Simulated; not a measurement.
# PBO4, r2SCAN: a self-consistent calculation at fixed positions

Program: an electronic-structure code (development build), plane waves with its own PAW datasets. The cell is strained, with displaced atoms. It was generated, and needn't be a real material.

## Input

Lengths are in Å, energies in eV and positions fractional. Keys for the starting density, mixing and convergence are left out.

```yaml
crystal:
  lattice:
    - [0.009629, 4.393866, -0.000714]
    - [4.369466, 0.009629, -0.0194]
    - [2.204416, 2.202294, -3.330485]
  atoms:
    - { symbol: P, position: [0.99047, 0.990754, 0.999419] }
    - { symbol: B, position: [0.742954, 0.255825, 0.48673] }
    - { symbol: O, position: [0.399202, 0.259633, 0.750249] }
    - { symbol: O, position: [0.725852, 0.13135, 0.265971] }
    - { symbol: O, position: [0.866899, 0.990854, 0.74937] }
    - { symbol: O, position: [0.000938, 0.6105, 0.261994] }
kpoints:
  mp_grid: { grid: [5, 5, 5], shift: [0.5, 0.0, 0.0] }
magnetization:
  spin_polarized: false
scf:
  occupations: { method: fermi_dirac }
  lower_state_search: "off"
hamiltonian:
  pseudopotentials: { kind: paw }
  xc: r2scan
basis:
  ecutwfc: 500
```

## Result

- Free energy: -3194.1274 eV per cell, -532.3546 eV per atom (its zero depends on the PAW datasets)
- Energy extrapolated to zero smearing: -3194.1274 eV per cell
- Valence electrons: 32
- k-points at the start of the run: 63
- Spin: not polarised

Electrons near each atom are the smooth valence density's integral over a sphere (radii in Å: P 1.39, B 1.15, O 0.95). The spheres may overlap, only waves up to 11 Å⁻¹ are summed, and the values aren't ionic charges.

| Atom | Electrons |
|---|---|
| P 1 | 9.36 |
| B 2 | 5.39 |
| O 3 | 6.03 |
| O 4 | 6.06 |
| O 5 | 6.08 |
| O 6 | 6.10 |

Long-wave Fourier components of the smooth valence density, as its integral over the cell times exp(-iG·r), in electrons:

| h k l | d, Å | Re | Im |
|---|---|---|---|
| 0 1 1 | 3.665 | 6.15 | 6.79 |
| 1 0 1 | 3.665 | 6.06 | -6.67 |
| 1 0 0 | 3.664 | 5.52 | 7.18 |
| 0 1 0 | 3.635 | 6.19 | -6.42 |
| 0 0 1 | 3.320 | -0.30 | -0.05 |
| 1 1 1 | 3.105 | -0.54 | 0.56 |
| 1 -1 0 | 3.091 | -0.72 | -0.78 |
| 1 1 2 | 2.275 | 0.53 | -10.7 |
| 1 -1 -1 | 2.269 | 1.81 | -10.7 |
| 1 1 0 | 2.260 | 1.04 | 11.1 |
| 1 -1 1 | 2.256 | 1.65 | 10.7 |
| 2 0 1 | 2.197 | -6.57 | 0.84 |
| 0 2 1 | 2.185 | -6.49 | 0.37 |
| 0 1 2 | 1.982 | -2.08 | 2.86 |

This state isn't known to be the ground state.
